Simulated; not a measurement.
# Co2Mn, PBE: a self-consistent calculation at fixed positions

Program: an electronic-structure code (development build), plane waves with its own PAW datasets. The cell is a known structure type with other elements put in, at an estimated volume, with no exact symmetry. It was generated, and needn't be a real material.

## Input

Lengths are in Å, energies in eV and positions fractional. Keys for the starting density, mixing and convergence are left out.

```yaml
crystal:
  lattice:
    - [2.57377093, 0.05749278, 0.05885588]
    - [-1.3243822, 2.05832026, -0.12573962]
    - [0.08095877, 0.14979412, 6.2308156]
  atoms:
    - { symbol: Co, position: [0.020710298, 0.02074796, 0.997964083], spin: 2.84, spin_axis: [0.05031, 0.69076, 0.72133] }
    - { symbol: Co, position: [0.313612893, 0.693341404, 0.322163924], spin: 2.84, spin_axis: [-0.51814, -0.84214, 0.14943] }
    - { symbol: Mn, position: [0.648898048, 0.327400511, 0.669086066], spin: 4.25, spin_axis: [0.46783, 0.15138, -0.87076] }
kpoints:
  mp_grid: { grid: [8, 8, 3], shift: [0.0, 0.0, 0.5] }
magnetization:
  noncollinear: true
  spin_orbit: false
scf:
  occupations: { method: fermi_dirac }
hamiltonian:
  pseudopotentials: { kind: paw }
  xc: pbe
basis:
  ecutwfc: 420
```

## Result

The moments were held by a constraint that the input above leaves out: spin_locking {"lock_directions": true}.

- Free energy: -14150.7190 eV per cell, -4716.9063 eV per atom (its zero depends on the PAW datasets)
- Energy extrapolated to zero smearing: -14150.6415 eV per cell
- Valence electrons: 49
- k-points at the start of the run: 98
- Spin: spinor wavefunctions
- Total spin moment of the cell: about (-0.1, -0.2, -0.1) μB

Electrons near each atom are the smooth valence density's integral over a sphere (radii in Å: Co 1.39, Mn 1.40). The spheres may overlap, only waves up to 11 Å⁻¹ are summed, and the values aren't ionic charges. The spin moments are the program's own, under a smooth weight round each atom that overlaps its neighbours', so an atom can show some of a neighbour's spin and they needn't add up to the total.

| Atom | Electrons | Spin moment (x, y, z), μB |
|---|---|---|
| Co 1 | 17.08 | 0.05, 0.61, 0.63 |
| Co 2 | 16.99 | -0.61, -1.00, 0.17 |
| Mn 3 | 15.02 | 0.48, 0.16, -0.89 |

Long-wave Fourier components of the smooth valence density, as its integral over the cell times exp(-iG·r), in electrons:

| h k l | d, Å | Re | Im |
|---|---|---|---|
| 0 0 1 | 6.228 | 2.20 | -2.01 |
| 0 0 2 | 3.114 | -0.69 | 1.38 |
| 1 0 0 | 2.195 | 1.37 | -4.25 |
| 1 -1 0 | 2.187 | -0.73 | -0.28 |
| 1 -1 1 | 2.092 | 26.9 | 4.08 |
| 0 1 0 | 2.089 | 2.74 | 1.12 |
| 1 0 1 | 2.083 | 0.10 | -0.77 |
| 0 0 3 | 2.076 | 27.2 | 2.08 |
| 1 0 -1 | 2.058 | 26.9 | 0.10 |
| 1 -1 -1 | 2.037 | 2.44 | -3.18 |
| 0 1 -1 | 1.994 | -1.18 | -2.04 |
| 0 1 1 | 1.967 | 25.9 | -1.85 |
| 1 -1 2 | 1.827 | 4.33 | -2.81 |
| 1 0 2 | 1.811 | 23.6 | 1.90 |
